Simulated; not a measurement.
# Cd2HgO4, r2SCAN: a self-consistent calculation at fixed positions

Program: an electronic-structure code (development build), plane waves with its own PAW datasets. The cell is a crystal's, with a point defect. It was generated, and needn't be a real material.

## Input

Lengths are in Å, energies in eV and positions fractional. Keys for the starting density, mixing and convergence are left out.

```yaml
crystal:
  lattice:
    - [2.929005, 5.109229, 0.001536]
    - [2.937701, -1.708058, -0.015537]
    - [-2.783177, -1.715275, -5.70756]
  atoms:
    - { symbol: Cd, position: [0.0072, 0.013748, 0.041472] }
    - { symbol: Cd, position: [0.507865, 0.549031, 0.987119] }
    - { symbol: Hg, position: [0.509741, 0.045873, 0.517546] }
    - { symbol: O, position: [0.245149, 0.569078, 0.169059] }
    - { symbol: O, position: [0.743031, 0.093765, 0.202213] }
    - { symbol: O, position: [0.221925, 0.899909, 0.788202] }
    - { symbol: O, position: [0.718683, 0.392044, 0.793704] }
kpoints:
  mp_grid: { grid: [4, 6, 3], shift: [0.5, 0.0, 0.0] }
magnetization:
  spin_polarized: false
scf:
  occupations: { method: fermi_dirac, width: 0.013 }
  lower_state_search: "off"
hamiltonian:
  pseudopotentials: { kind: paw }
  xc: r2scan
basis:
  ecutwfc: 500
```

## Result

- Free energy: -32629.5576 eV per cell, -4661.3654 eV per atom (its zero depends on the PAW datasets)
- Energy extrapolated to zero smearing: -32629.5537 eV per cell
- Valence electrons: 84
- k-points at the start of the run: 36
- Spin: not polarised

Electrons near each atom are the smooth valence density's integral over a sphere (radii in Å: Cd 1.40, Hg 1.40, O 0.95). The spheres may overlap, only waves up to 11 Å⁻¹ are summed, and the values aren't ionic charges.

| Atom | Electrons |
|---|---|
| Cd 1 | 18.80 |
| Cd 2 | 18.84 |
| Hg 3 | 18.85 |
| O 4 | 5.59 |
| O 5 | 5.49 |
| O 6 | 5.39 |
| O 7 | 5.77 |

Long-wave Fourier components of the smooth valence density, as its integral over the cell times exp(-iG·r), in electrons:

| h k l | d, Å | Re | Im |
|---|---|---|---|
| 0 0 1 | 5.714 | 24.5 | -0.63 |
| 1 0 0 | 5.258 | -16.8 | 1.06 |
| 1 0 -1 | 5.212 | 15.8 | 5.80 |
| 0 1 0 | 3.282 | 13.1 | -1.56 |
| 0 1 -1 | 3.231 | -12.5 | 9.99 |
| 1 0 1 | 3.214 | 12.6 | -7.64 |
| 1 0 -2 | 3.183 | -12.2 | 6.12 |
| 1 -1 0 | 2.951 | 5.59 | 0.83 |
| 2 0 -1 | 2.944 | 5.82 | -1.20 |
| 1 1 -1 | 2.934 | 27.3 | -7.78 |
| 0 0 2 | 2.857 | 22.5 | -8.86 |
| 1 -1 -1 | 2.643 | 18.5 | 10.1 |
| 1 1 0 | 2.643 | 22.9 | -0.26 |
| 2 0 0 | 2.629 | 19.8 | -7.18 |

This state isn't known to be the ground state.
